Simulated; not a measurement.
# Ga3Mg3La3, r2SCANh: a self-consistent calculation at fixed positions

Program: an electronic-structure code (development build), plane waves with its own PAW datasets. The cell matches entry 7222781 of the Crystallography Open Database, at 0.988 times its volume per atom.

## Input

Lengths are in Å, energies in eV and positions fractional. Keys for the starting density, mixing and convergence are left out.

```yaml
crystal:
  lattice:
    - [7.57107, 0.0, 0.0]
    - [-3.785535, 6.556744, 0.0]
    - [0.0, 0.0, 4.577301]
  atoms:
    - { symbol: Ga, position: [0.3333, 0.6667, 0.5] }
    - { symbol: Ga, position: [0.6667, 0.3333, 0.5] }
    - { symbol: Ga, position: [0.0, 0.0, 0.0] }
    - { symbol: Mg, position: [0.2415, 0.0, 0.5] }
    - { symbol: Mg, position: [0.7585, 0.7585, 0.5] }
    - { symbol: Mg, position: [0.0, 0.2415, 0.5] }
    - { symbol: La, position: [0.57829, 0.0, 0.0] }
    - { symbol: La, position: [0.42171, 0.42171, 0.0] }
    - { symbol: La, position: [0.0, 0.57829, 0.0] }
kpoints:
  mp_grid: { grid: [2, 2, 2], shift: [0, 0, 0] }
magnetization:
  spin_polarized: false
scf:
  occupations: { method: gaussian, width: 0.2939 }
hamiltonian:
  pseudopotentials: { kind: paw }
  xc: r2scanh
basis:
  ecutwfc: 500
```

## Result

The hybrid ran on the mesh above. Its free energy and density were then corrected to a 3×3×4 mesh, by adding the change that an r2SCAN run showed between the two meshes.

- Free energy: -35947.1816 eV per cell, -3994.1313 eV per atom (its zero depends on the PAW datasets)
- Valence electrons: 102
- k-points at the start of the run: 6
- Spin: not polarised

Electrons near each atom are the smooth valence density's integral over a sphere (radii in Å: Ga 1.40, Mg 1.40, La 1.40). The spheres may overlap, only waves up to 11 Å⁻¹ are summed, and the values aren't ionic charges.

| Atom | Electrons |
|---|---|
| Ga 1 | 12.12 |
| Ga 2 | 12.12 |
| Ga 3 | 12.09 |
| Mg 4 | 8.93 |
| Mg 5 | 8.93 |
| Mg 6 | 8.93 |
| La 7 | 8.19 |
| La 8 | 8.19 |
| La 9 | 8.19 |

Long-wave Fourier components of the smooth valence density, as its integral over the cell times exp(-iG·r), in electrons:

| h k l | d, Å | Re | Im |
|---|---|---|---|
| 1 0 0 | 6.557 | 3.42 | 0.00 |
| 0 1 0 | 6.557 | 3.42 | 0.00 |
| 1 -1 0 | 6.557 | 3.41 | 0.00 |
| 0 0 1 | 4.577 | -15.7 | 0.00 |
| 1 1 0 | 3.785 | 17.3 | -4.92 |
| 2 -1 0 | 3.785 | 17.3 | 4.92 |
| 1 -2 0 | 3.785 | 17.3 | -4.92 |
| 1 0 1 | 3.753 | 7.67 | 0.00 |
| 1 0 -1 | 3.753 | 7.67 | 0.00 |
| 0 1 1 | 3.753 | 7.67 | 0.00 |
| 0 1 -1 | 3.753 | 7.67 | 0.00 |
| 1 -1 1 | 3.753 | 7.68 | 0.00 |
| 1 -1 -1 | 3.753 | 7.68 | 0.00 |
| 2 0 0 | 3.278 | 2.16 | 0.00 |

This state isn't known to be the ground state.
